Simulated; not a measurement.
# Zr2V4, PBE with spin-orbit coupling: a self-consistent calculation at fixed positions

Program: an electronic-structure code (development build), plane waves with its own PAW datasets. The cell is a known structure type with other elements put in, at an estimated volume. It was generated, and needn't be a real material.

## Input

Lengths are in Å, energies in eV and positions fractional. Keys for the starting density, mixing and convergence are left out.

```yaml
crystal:
  lattice:
    - [0.0, 3.624661, 3.624661]
    - [3.624661, 0.0, 3.624661]
    - [3.624661, 3.624661, 0.0]
  atoms:
    - { symbol: Zr, position: [0.0, 0.0, 0.0] }
    - { symbol: Zr, position: [0.25, 0.25, 0.25] }
    - { symbol: V, position: [0.625, 0.625, 0.625], spin: 2, spin_axis: [0.0, 0.70711, 0.70711] }
    - { symbol: V, position: [0.125, 0.625, 0.625], spin: 2, spin_axis: [0.0, 0.70711, 0.70711] }
    - { symbol: V, position: [0.625, 0.625, 0.125], spin: 2, spin_axis: [0.0, 0.70711, 0.70711] }
    - { symbol: V, position: [0.625, 0.125, 0.625], spin: 2, spin_axis: [0.0, 0.70711, 0.70711] }
kpoints:
  mp_grid: { grid: [4, 4, 4], shift: [0.0, 0.0, 0.0] }
magnetization:
  noncollinear: true
  spin_orbit: true
scf:
  occupations: { method: methfessel_paxton, width: 0.033 }
hamiltonian:
  pseudopotentials: { kind: paw_fr }
  xc: pbe
basis:
  ecutwfc: 420
```

## Result

- Free energy: -20019.0371 eV per cell, -3336.5062 eV per atom (its zero depends on the PAW datasets)
- Energy extrapolated to zero smearing: -20019.0363 eV per cell
- Valence electrons: 76
- k-points at the start of the run: 18
- Spin: spinor wavefunctions
- Total spin moment of the cell: about (0.0, 0.5, 0.5) μB

Electrons near each atom are the smooth valence density's integral over a sphere (radii in Å: Zr 1.40, V 1.40). The spheres may overlap, only waves up to 11 Å⁻¹ are summed, and the values aren't ionic charges. The spin moments are the program's own, under a smooth weight round each atom that overlaps its neighbours', so an atom can show some of a neighbour's spin and they needn't add up to the total.

| Atom | Electrons | Spin moment (x, y, z), μB |
|---|---|---|
| Zr 1 | 10.20 | 0.00, 0.00, 0.00 |
| Zr 2 | 10.20 | 0.00, 0.00, 0.00 |
| V 3 | 12.54 | 0.00, 0.10, 0.10 |
| V 4 | 12.54 | 0.00, 0.10, 0.10 |
| V 5 | 12.54 | 0.00, 0.10, 0.10 |
| V 6 | 12.54 | 0.00, 0.10, 0.10 |

Long-wave Fourier components of the smooth valence density, as its integral over the cell times exp(-iG·r), in electrons:

| h k l | d, Å | Re | Im |
|---|---|---|---|
| 0 1 0 | 4.185 | -6.27 | 6.27 |
| 1 0 0 | 4.185 | -6.27 | 6.27 |
| 0 0 1 | 4.185 | -6.27 | 6.27 |
| 1 1 1 | 4.185 | -6.27 | -6.27 |
| 1 -1 0 | 2.563 | 9.69 | 0.00 |
| 0 1 -1 | 2.563 | 9.69 | 0.00 |
| 1 0 -1 | 2.563 | 9.69 | 0.00 |
| 1 2 1 | 2.563 | 9.69 | 0.00 |
| 2 1 1 | 2.563 | 9.69 | 0.00 |
| 1 1 2 | 2.563 | 9.69 | 0.00 |
| 2 2 1 | 2.186 | 12.6 | -12.6 |
| 0 2 1 | 2.186 | 12.6 | 12.6 |
| 1 1 -1 | 2.186 | 12.6 | -12.6 |
| 1 2 0 | 2.186 | 12.6 | 12.6 |

This state isn't known to be the ground state.
